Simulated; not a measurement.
# O8Al4Rb4, r2SCAN: a self-consistent calculation at fixed positions

Program: an electronic-structure code (development build), plane waves with its own PAW datasets. The cell is a slab in vacuum. It was generated, and needn't be a real material.

## Input

Lengths are in Å, energies in eV and positions fractional. Keys for the starting density, mixing and convergence are left out.

```yaml
crystal:
  lattice:
    - [5.613036, 0.0, 0.0]
    - [0.095744, 5.650751, 0.0]
    - [0.0, 0.0, 17.161994]
  atoms:
    - { symbol: O, position: [0.179903, 0.939521, 0.084892] }
    - { symbol: O, position: [0.672096, 0.431595, 0.32112] }
    - { symbol: O, position: [0.418107, 0.692157, 0.205382] }
    - { symbol: O, position: [0.901736, 0.207728, 0.442069] }
    - { symbol: O, position: [0.45665, 0.186994, 0.194331] }
    - { symbol: O, position: [0.957176, 0.716928, 0.432003] }
    - { symbol: O, position: [0.662538, 0.951549, 0.088351] }
    - { symbol: O, position: [0.213638, 0.447632, 0.318931] }
    - { symbol: Al, position: [0.939277, 0.966845, 0.029332] }
    - { symbol: Al, position: [0.455033, 0.434617, 0.266926] }
    - { symbol: Al, position: [0.433228, 0.925201, 0.155745] }
    - { symbol: Al, position: [0.92699, 0.422015, 0.370875] }
    - { symbol: Rb, position: [0.416422, 0.442152, 0.033945] }
    - { symbol: Rb, position: [0.908546, 0.933052, 0.260702] }
    - { symbol: Rb, position: [0.929583, 0.429559, 0.142507] }
    - { symbol: Rb, position: [0.443423, 0.929712, 0.380725] }
kpoints:
  mp_grid: { grid: [3, 3, 1], shift: [0.5, 0.5, 0.0] }
magnetization:
  spin_polarized: false
scf:
  occupations: { method: fermi_dirac, width: 0.039 }
  lower_state_search: "off"
hamiltonian:
  pseudopotentials: { kind: paw }
  xc: r2scan
basis:
  ecutwfc: 500
```

## Result

- Free energy: -19831.7024 eV per cell, -1239.4814 eV per atom (its zero depends on the PAW datasets)
- Energy extrapolated to zero smearing: -19831.6799 eV per cell
- Valence electrons: 96
- k-points at the start of the run: 5
- Spin: not polarised

Electrons near each atom are the smooth valence density's integral over a sphere (radii in Å: O 0.95, Al 1.40, Rb 1.40). The spheres may overlap, only waves up to 11 Å⁻¹ are summed, and the values aren't ionic charges.

| Atom | Electrons |
|---|---|
| O 1 | 5.82 |
| O 2 | 6.00 |
| O 3 | 5.92 |
| O 4 | 5.50 |
| O 5 | 5.87 |
| O 6 | 5.39 |
| O 7 | 5.78 |
| O 8 | 5.86 |
| Al 9 | 3.14 |
| Al 10 | 5.55 |
| Al 11 | 5.53 |
| Al 12 | 4.18 |
| Rb 13 | 7.45 |
| Rb 14 | 7.47 |
| Rb 15 | 7.47 |
| Rb 16 | 7.45 |

Long-wave Fourier components of the smooth valence density, as its integral over the cell times exp(-iG·r), in electrons:

| h k l | d, Å | Re | Im |
|---|---|---|---|
| 0 0 1 | 17.162 | 6.66 | -63.9 |
| 0 0 2 | 8.581 | -6.07 | -2.29 |
| 0 0 3 | 5.721 | 3.53 | -18.9 |
| 0 1 0 | 5.651 | 0.87 | -0.29 |
| 1 0 0 | 5.612 | -2.72 | 0.72 |
| 0 1 1 | 5.367 | 2.64 | 0.52 |
| 0 1 -1 | 5.367 | 2.47 | -0.98 |
| 1 0 1 | 5.334 | -9.99 | -1.65 |
| 1 0 -1 | 5.334 | -10.3 | -10.5 |
| 0 1 2 | 4.719 | 5.11 | -5.96 |
| 0 1 -2 | 4.719 | 4.48 | 6.47 |
| 1 0 2 | 4.697 | 3.72 | 6.90 |
| 1 0 -2 | 4.697 | 10.4 | -4.66 |
| 0 0 4 | 4.290 | -6.63 | -2.04 |

This state isn't known to be the ground state.
